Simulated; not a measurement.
# F8Se4, r2SCAN: a self-consistent calculation at fixed positions

Program: an electronic-structure code (development build), plane waves with its own PAW datasets. The cell is a known structure type with other elements put in, then strained and with its atoms displaced. It was generated, and needn't be a real material.

## Input

Lengths are in Å, energies in eV and positions fractional. Keys for the starting density, mixing and convergence are left out.

```yaml
crystal:
  lattice:
    - [6.198761, 0.033783, 0.015374]
    - [0.034186, 6.525415, 0.091189]
    - [-2.996771, 0.063729, 5.591971]
  atoms:
    - { symbol: F, position: [0.432924, 0.409089, 0.249241] }
    - { symbol: F, position: [0.531949, 0.89488, 0.234907] }
    - { symbol: F, position: [0.540829, 0.580478, 0.737783] }
    - { symbol: F, position: [0.447769, 0.105289, 0.758896] }
    - { symbol: Se, position: [0.248963, 0.120559, 0.991012] }
    - { symbol: Se, position: [0.789425, 0.623279, 0.515454] }
    - { symbol: Se, position: [0.769739, 0.878295, 0.022087] }
    - { symbol: Se, position: [0.228656, 0.376084, 0.476784] }
    - { symbol: F, position: [0.993794, 0.17463, 0.171736] }
    - { symbol: F, position: [0.977069, 0.645824, 0.304435] }
    - { symbol: F, position: [0.033608, 0.838592, 0.848352] }
    - { symbol: F, position: [0.973469, 0.337529, 0.667001] }
kpoints:
  mp_grid: { grid: [4, 3, 3], shift: [0.5, 0.5, 0.0] }
magnetization:
  spin_polarized: false
scf:
  occupations: { method: gaussian, width: 0.0658 }
  lower_state_search: "off"
hamiltonian:
  pseudopotentials: { kind: paw }
  xc: r2scan
basis:
  ecutwfc: 500
```

## Result

- Free energy: -28372.3592 eV per cell, -2364.3633 eV per atom (its zero depends on the PAW datasets)
- Energy extrapolated to zero smearing: -28372.3517 eV per cell
- Valence electrons: 120
- k-points at the start of the run: 18
- Spin: not polarised

Electrons near each atom are the smooth valence density's integral over a sphere (radii in Å: F 0.96, Se 1.40). The spheres may overlap, only waves up to 11 Å⁻¹ are summed, and the values aren't ionic charges.

| Atom | Electrons |
|---|---|
| F 1 | 6.56 |
| F 2 | 6.58 |
| F 3 | 6.56 |
| F 4 | 6.57 |
| Se 5 | 14.33 |
| Se 6 | 14.41 |
| Se 7 | 14.38 |
| Se 8 | 14.36 |
| F 9 | 6.58 |
| F 10 | 6.62 |
| F 11 | 6.57 |
| F 12 | 6.60 |

Long-wave Fourier components of the smooth valence density, as its integral over the cell times exp(-iG·r), in electrons:

| h k l | d, Å | Re | Im |
|---|---|---|---|
| 0 1 0 | 6.523 | -1.61 | -0.99 |
| 0 0 1 | 5.598 | 2.04 | -2.66 |
| 1 0 0 | 5.470 | 7.73 | -1.23 |
| 1 0 -1 | 5.375 | -2.18 | -0.28 |
| 0 1 1 | 4.309 | 44.1 | 1.73 |
| 1 1 0 | 4.239 | -39.6 | -0.16 |
| 0 1 -1 | 4.190 | 42.1 | 0.96 |
| 1 -1 -1 | 4.158 | -3.02 | 0.66 |
| 1 -1 0 | 4.145 | 34.4 | -2.68 |
| 1 1 -1 | 4.139 | 0.87 | -3.23 |
| 0 2 0 | 3.262 | -0.23 | 0.41 |
| 1 0 1 | 3.226 | -2.13 | -2.48 |
| 1 0 -2 | 3.168 | 3.10 | 0.36 |
| 2 0 -1 | 3.099 | -2.84 | -2.81 |

This state isn't known to be the ground state.
